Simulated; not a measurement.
# Se4Br4V6, a composed functional: a self-consistent calculation at fixed positions

Program: an electronic-structure code (development build), plane waves with its own PAW datasets. The cell is a known structure type with other elements put in, then strained and with its atoms displaced. It was generated, and needn't be a real material.

## Input

Lengths are in Å, energies in eV and positions fractional. Keys for the starting density, mixing and convergence are left out.

```yaml
crystal:
  lattice:
    - [-4.273783, 4.35282, 4.325161]
    - [4.300882, -4.282876, 4.282316]
    - [4.262143, 4.271237, -4.255217]
  atoms:
    - { symbol: Se, position: [0.547813, 0.547138, 0.545477] }
    - { symbol: Se, position: [0.501096, 0.990008, 0.949558] }
    - { symbol: Se, position: [0.937666, 0.498812, 0.989638] }
    - { symbol: Se, position: [0.003869, 0.945531, 0.50002] }
    - { symbol: Br, position: [0.019419, 0.021973, 0.019694] }
    - { symbol: Br, position: [0.505073, 0.002947, 0.471103] }
    - { symbol: Br, position: [0.469412, 0.490846, 0.997664] }
    - { symbol: Br, position: [0.987772, 0.460624, 0.49788] }
    - { symbol: V, position: [0.251374, 0.559039, 0.310144] }
    - { symbol: V, position: [0.738912, 0.944948, 0.192829] }
    - { symbol: V, position: [0.302265, 0.247043, 0.549233] }
    - { symbol: V, position: [0.192429, 0.742766, 0.93514] }
    - { symbol: V, position: [0.554758, 0.309826, 0.252829] }
    - { symbol: V, position: [0.955053, 0.204834, 0.752927] }
kpoints:
  mp_grid: { grid: [3, 3, 3], shift: [0.0, 0.5, 0.5] }
magnetization:
  spin_polarized: false
scf:
  occupations: { method: fermi_dirac }
  lower_state_search: "off"
hamiltonian:
  pseudopotentials: { kind: paw }
  xc:
    exchange: { pbe: { weight: 1.0, kappa: 0.804, mu: 0.2339 } }
    correlation: pbe
basis:
  ecutwfc: 420
```

## Result

- Free energy: -50567.7935 eV per cell, -3611.9853 eV per atom (its zero depends on the PAW datasets)
- Energy extrapolated to zero smearing: -50567.2771 eV per cell
- Valence electrons: 170
- k-points at the start of the run: 14
- Spin: not polarised

Electrons near each atom are the smooth valence density's integral over a sphere (radii in Å: Se 1.40, Br 1.40, V 1.40). The spheres may overlap, only waves up to 11 Å⁻¹ are summed, and the values aren't ionic charges.

| Atom | Electrons |
|---|---|
| Se 1 | 15.31 |
| Se 2 | 15.30 |
| Se 3 | 15.22 |
| Se 4 | 15.21 |
| Br 5 | 6.06 |
| Br 6 | 6.07 |
| Br 7 | 6.07 |
| Br 8 | 6.08 |
| V 9 | 11.91 |
| V 10 | 12.01 |
| V 11 | 11.97 |
| V 12 | 11.99 |
| V 13 | 12.02 |
| V 14 | 11.97 |

Long-wave Fourier components of the smooth valence density, as its integral over the cell times exp(-iG·r), in electrons:

| h k l | d, Å | Re | Im |
|---|---|---|---|
| 1 0 0 | 6.142 | -0.71 | -6.06 |
| 0 1 0 | 6.090 | -1.30 | -6.25 |
| 1 -1 0 | 6.085 | -0.48 | 6.41 |
| 0 0 1 | 6.068 | -0.68 | -5.43 |
| 1 0 -1 | 6.051 | -0.89 | -7.44 |
| 0 1 -1 | 6.043 | 0.74 | 8.32 |
| 1 -1 1 | 4.312 | -47.4 | 0.00 |
| 1 1 -1 | 4.303 | -48.9 | 0.17 |
| 1 -1 -1 | 4.281 | -47.4 | 2.55 |
| 1 1 0 | 3.537 | 8.62 | 13.3 |
| 1 0 1 | 3.535 | 9.90 | 19.6 |
| 2 -1 0 | 3.534 | -8.38 | 11.0 |
| 2 0 -1 | 3.525 | 8.78 | -14.6 |
| 0 1 1 | 3.517 | 8.90 | 14.9 |

This state isn't known to be the ground state.
